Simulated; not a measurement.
# MnAu2, a composed functional: a self-consistent calculation at fixed positions

Program: an electronic-structure code (development build), plane waves with its own PAW datasets. The cell is a known structure type with other elements put in, at an estimated volume. It was generated, and needn't be a real material.

## Input

Lengths are in Å, energies in eV and positions fractional. Keys for the starting density, mixing and convergence are left out.

```yaml
crystal:
  lattice:
    - [3.335728, 0.0, 0.0]
    - [-1.667864, 2.888829, 0.0]
    - [0.0, 0.0, 5.46867]
  atoms:
    - { symbol: Mn, position: [0.0, 0.0, 0.0] }
    - { symbol: Au, position: [0.33333, 0.66667, 0.25] }
    - { symbol: Au, position: [0.66667, 0.33333, 0.75] }
kpoints:
  mp_grid: { grid: [4, 4, 2], shift: [0, 0, 0] }
magnetization:
  spin_polarized: false
scf:
  occupations: { method: fermi_dirac }
hamiltonian:
  pseudopotentials: { kind: paw }
  xc: { exchange: pbe, correlation: pbe, exx: { coeff: 0.338 } }
basis:
  ecutwfc: 420
```

## Result

The hybrid ran on the mesh above. Its free energy and density were then corrected to a 6×6×4 mesh, by adding the change that a PBE run showed between the two meshes.

- Free energy: -30190.2516 eV per cell, -10063.4172 eV per atom (its zero depends on the PAW datasets)
- Valence electrons: 53
- k-points at the start of the run: 8
- Spin: not polarised

Electrons near each atom are the smooth valence density's integral over a sphere (radii in Å: Mn 1.40, Au 1.40). The spheres may overlap, only waves up to 11 Å⁻¹ are summed, and the values aren't ionic charges.

| Atom | Electrons |
|---|---|
| Mn 1 | 15.34 |
| Au 2 | 18.05 |
| Au 3 | 18.05 |

Long-wave Fourier components of the smooth valence density, as its integral over the cell times exp(-iG·r), in electrons:

| h k l | d, Å | Re | Im |
|---|---|---|---|
| 0 0 1 | 5.469 | 13.3 | 0.00 |
| 0 1 0 | 2.889 | -1.14 | 0.00 |
| 1 0 0 | 2.889 | -1.14 | 0.00 |
| 1 -1 0 | 2.889 | -1.14 | 0.00 |
| 0 0 2 | 2.734 | -11.7 | 0.00 |
| 0 1 1 | 2.554 | 26.5 | 0.00 |
| 0 1 -1 | 2.554 | -8.02 | 0.00 |
| 1 0 1 | 2.554 | -8.02 | 0.00 |
| 1 0 -1 | 2.554 | 26.5 | 0.00 |
| 1 -1 1 | 2.554 | 26.5 | 0.00 |
| 1 -1 -1 | 2.554 | -8.02 | 0.00 |
| 0 1 2 | 1.986 | 14.4 | 0.00 |
| 0 1 -2 | 1.986 | 14.4 | 0.00 |
| 1 0 2 | 1.986 | 14.4 | 0.00 |

A later search on this cell and these settings reached a state 289 meV per atom lower, so the state above isn't the ground state.
